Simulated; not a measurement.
# LiZnP, PBE: a self-consistent calculation at fixed positions

Program: an electronic-structure code (development build), plane waves with its own PAW datasets. The cell matches entry 1538772 of the Crystallography Open Database, at 1.026 times its volume per atom.

## Input

Lengths are in Å, energies in eV and positions fractional. Keys for the starting density, mixing and convergence are left out.

```yaml
crystal:
  lattice:
    - [0.0, 2.914785, 2.914785]
    - [2.914785, 0.0, 2.914785]
    - [2.914785, 2.914785, 0.0]
  atoms:
    - { symbol: Li, position: [0.75, 0.75, 0.75], spin: 0.3333 }
    - { symbol: Zn, position: [0.25, 0.25, 0.25], spin: 0.3333 }
    - { symbol: P, position: [0.0, 0.0, 0.0], spin: 0.3333 }
kpoints:
  mp_grid: { grid: [5, 5, 5], shift: [0.0, 0.0, 0.0] }
magnetization:
  spin_polarized: true
scf:
  occupations: { method: fermi_dirac, width: 0.0215 }
hamiltonian:
  pseudopotentials: { kind: paw }
  xc: pbe
basis:
  ecutwfc: 420
total_charge: -1.0
```

## Result

- Free energy: -4272.9185 eV per cell, -1424.3062 eV per atom (its zero depends on the PAW datasets)
- Energy extrapolated to zero smearing: -4272.9178 eV per cell
- Valence electrons: 21
- k-points at the start of the run: 10
- Spin: collinear
- Total spin moment of the cell: about 0.4 μB

Electrons near each atom are the smooth valence density's integral over a sphere (radii in Å: Li 1.40, Zn 1.40, P 1.39). The spheres may overlap, only waves up to 11 Å⁻¹ are summed, and the values aren't ionic charges. The spin moments are the program's own, from other spheres that don't overlap.

| Atom | Electrons | Spin moment, μB |
|---|---|---|
| Li 1 | 3.15 | 0.06 |
| Zn 2 | 11.55 | 0.08 |
| P 3 | 4.87 | 0.06 |

Long-wave Fourier components of the smooth valence density, as its integral over the cell times exp(-iG·r), in electrons:

| h k l | d, Å | Re | Im |
|---|---|---|---|
| 0 0 1 | 3.366 | 2.27 | -6.97 |
| 0 1 0 | 3.366 | 2.27 | -6.97 |
| 1 0 0 | 3.366 | 2.27 | -6.97 |
| 1 1 1 | 3.366 | 2.27 | 6.97 |
| 0 1 1 | 2.915 | -8.39 | 0.00 |
| 1 0 1 | 2.915 | -8.39 | 0.00 |
| 1 1 0 | 2.915 | -8.39 | 0.00 |
| 0 1 -1 | 2.061 | 8.41 | 0.00 |
| 1 0 -1 | 2.061 | 8.41 | 0.00 |
| 1 1 2 | 2.061 | 8.41 | 0.00 |
| 1 2 1 | 2.061 | 8.41 | 0.00 |
| 1 -1 0 | 2.061 | 8.41 | 0.00 |
| 2 1 1 | 2.061 | 8.41 | 0.00 |
| 0 1 2 | 1.758 | -0.03 | 4.31 |

This state isn't known to be the ground state.
